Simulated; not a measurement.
# Eu2S8Ge2Cd2, PBE: a self-consistent calculation at fixed positions

Program: an electronic-structure code (development build), plane waves with its own PAW datasets. The cell is a crystal's, with a point defect. It was generated, and needn't be a real material.

## Input

Lengths are in Å, energies in eV and positions fractional. Keys for the starting density, mixing and convergence are left out.

```yaml
crystal:
  lattice:
    - [-10.447553, -0.217319, -0.187811]
    - [-0.048878, -5.075103, 3.152735]
    - [0.166529, 5.081538, 3.162918]
  atoms:
    - { symbol: Eu, position: [0.004136, 0.99715, 0.989869] }
    - { symbol: Eu, position: [0.509468, 0.993256, 0.986012] }
    - { symbol: S, position: [0.753704, 0.781799, 0.330863] }
    - { symbol: Ge, position: [0.236151, 0.302147, 0.707165] }
    - { symbol: Cd, position: [0.738124, 0.384312, 0.732841] }
    - { symbol: Cd, position: [0.25033, 0.732746, 0.399005] }
    - { symbol: S, position: [0.930337, 0.517616, 0.051013] }
    - { symbol: S, position: [0.081046, 0.085199, 0.517294] }
    - { symbol: S, position: [0.595273, 0.5245, 0.066674] }
    - { symbol: S, position: [0.412952, 0.069404, 0.516038] }
    - { symbol: S, position: [0.746909, 0.098798, 0.287971] }
    - { symbol: S, position: [0.260823, 0.337283, 0.108995] }
    - { symbol: Ge, position: [0.720089, 0.821388, 0.701465] }
    - { symbol: S, position: [0.254558, 0.67875, 0.800884] }
kpoints:
  mp_grid: { grid: [2, 4, 4], shift: [0.5, 0.0, 0.5] }
magnetization:
  spin_polarized: false
scf:
  occupations: { method: fermi_dirac }
  lower_state_search: "off"
hamiltonian:
  pseudopotentials: { kind: paw }
  xc: pbe
basis:
  ecutwfc: 420
```

## Result

- Free energy: -49841.6454 eV per cell, -3560.1175 eV per atom (its zero depends on the PAW datasets)
- Energy extrapolated to zero smearing: -49840.7190 eV per cell
- Valence electrons: 150
- k-points at the start of the run: 16
- Spin: not polarised

Electrons near each atom are the smooth valence density's integral over a sphere (radii in Å: Eu 1.40, S 1.32, Ge 1.40, Cd 1.40). The spheres may overlap, only waves up to 11 Å⁻¹ are summed, and the values aren't ionic charges.

| Atom | Electrons |
|---|---|
| Eu 1 | 14.60 |
| Eu 2 | 14.68 |
| S 3 | 5.60 |
| Ge 4 | 13.64 |
| Cd 5 | 18.87 |
| Cd 6 | 18.97 |
| S 7 | 5.23 |
| S 8 | 5.53 |
| S 9 | 5.33 |
| S 10 | 5.33 |
| S 11 | 5.52 |
| S 12 | 5.47 |
| Ge 13 | 13.11 |
| S 14 | 5.52 |

Long-wave Fourier components of the smooth valence density, as its integral over the cell times exp(-iG·r), in electrons:

| h k l | d, Å | Re | Im |
|---|---|---|---|
| 1 0 0 | 10.435 | -2.77 | 0.23 |
| 0 0 1 | 5.362 | 5.84 | 23.0 |
| 0 1 0 | 5.358 | 12.9 | 4.91 |
| 2 0 0 | 5.218 | -39.3 | -10.9 |
| 0 1 -1 | 5.075 | -8.83 | -0.99 |
| 1 0 -1 | 4.876 | 16.1 | 14.8 |
| 1 -1 0 | 4.784 | -2.95 | 1.59 |
| 1 1 0 | 4.750 | 1.42 | -3.80 |
| 1 0 1 | 4.670 | -14.5 | 9.84 |
| 1 1 -1 | 4.641 | -17.0 | 12.7 |
| 1 -1 1 | 4.490 | 12.2 | 9.39 |
| 2 0 -1 | 3.843 | 33.6 | 19.6 |
| 2 -1 0 | 3.755 | 33.6 | 5.18 |
| 2 1 0 | 3.722 | 34.0 | -7.33 |

This state isn't known to be the ground state.
